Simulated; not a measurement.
# Sb4Se4I4, PBE: a self-consistent calculation at fixed positions

Program: an electronic-structure code (development build), plane waves with its own PAW datasets. The cell is a crystal's, with a point defect. It was generated, and needn't be a real material.

## Input

Lengths are in Å, energies in eV and positions fractional. Keys for the starting density, mixing and convergence are left out.

```yaml
crystal:
  lattice:
    - [8.565028, -0.001259, 0.000514]
    - [-0.000597, 4.0649, -0.004068]
    - [0.000615, -0.010262, 10.235155]
  atoms:
    - { symbol: Sb, position: [0.117633, 0.250232, 0.126784] }
    - { symbol: Sb, position: [0.386078, 0.742268, 0.626563] }
    - { symbol: Se, position: [0.6155, 0.253768, 0.374645] }
    - { symbol: Sb, position: [0.882137, 0.757647, 0.865439] }
    - { symbol: Se, position: [0.83474, 0.245487, 0.0452] }
    - { symbol: Sb, position: [0.66651, 0.741357, 0.544772] }
    - { symbol: Se, position: [0.338749, 0.256551, 0.454545] }
    - { symbol: Se, position: [0.1659, 0.746234, 0.951866] }
    - { symbol: I, position: [0.520809, 0.265861, 0.828831] }
    - { symbol: I, position: [0.983336, 0.744667, 0.321998] }
    - { symbol: I, position: [0.016766, 0.255019, 0.673576] }
    - { symbol: I, position: [0.487788, 0.756572, 0.174048] }
kpoints:
  mp_grid: { grid: [2, 5, 2], shift: [0.5, 0.0, 0.0] }
magnetization:
  spin_polarized: false
scf:
  occupations: { method: fermi_dirac }
  lower_state_search: "off"
hamiltonian:
  pseudopotentials: { kind: paw }
  xc: pbe
basis:
  ecutwfc: 420
```

## Result

- Free energy: -77867.0561 eV per cell, -6488.9213 eV per atom (its zero depends on the PAW datasets)
- Energy extrapolated to zero smearing: -77867.0502 eV per cell
- Valence electrons: 192
- k-points at the start of the run: 10
- Spin: not polarised

Electrons near each atom are the smooth valence density's integral over a sphere (radii in Å: Sb 1.40, Se 1.40, I 1.40). The spheres may overlap, only waves up to 11 Å⁻¹ are summed, and the values aren't ionic charges.

| Atom | Electrons |
|---|---|
| Sb 1 | 12.97 |
| Sb 2 | 13.14 |
| Se 3 | 14.87 |
| Sb 4 | 12.97 |
| Se 5 | 15.01 |
| Sb 6 | 13.17 |
| Se 7 | 14.92 |
| Se 8 | 15.02 |
| I 9 | 15.06 |
| I 10 | 15.09 |
| I 11 | 15.09 |
| I 12 | 15.08 |

Long-wave Fourier components of the smooth valence density, as its integral over the cell times exp(-iG·r), in electrons:

| h k l | d, Å | Re | Im |
|---|---|---|---|
| 0 0 1 | 10.235 | 0.25 | -0.82 |
| 1 0 0 | 8.565 | -0.97 | 0.90 |
| 1 0 1 | 6.569 | 28.8 | 1.83 |
| 1 0 -1 | 6.568 | 27.2 | -1.16 |
| 0 0 2 | 5.118 | 10.3 | 2.63 |
| 1 0 2 | 4.393 | -13.0 | -4.19 |
| 1 0 -2 | 4.393 | 10.4 | 0.57 |
| 2 0 0 | 4.282 | 31.5 | -1.08 |
| 0 1 0 | 4.065 | -2.91 | -3.42 |
| 2 0 1 | 3.951 | -12.3 | -2.03 |
| 2 0 -1 | 3.950 | 8.96 | -0.81 |
| 0 1 -1 | 3.780 | 4.09 | 4.21 |
| 0 1 1 | 3.775 | -0.17 | 1.35 |
| 1 -1 0 | 3.673 | -1.41 | -1.65 |

This state isn't known to be the ground state.
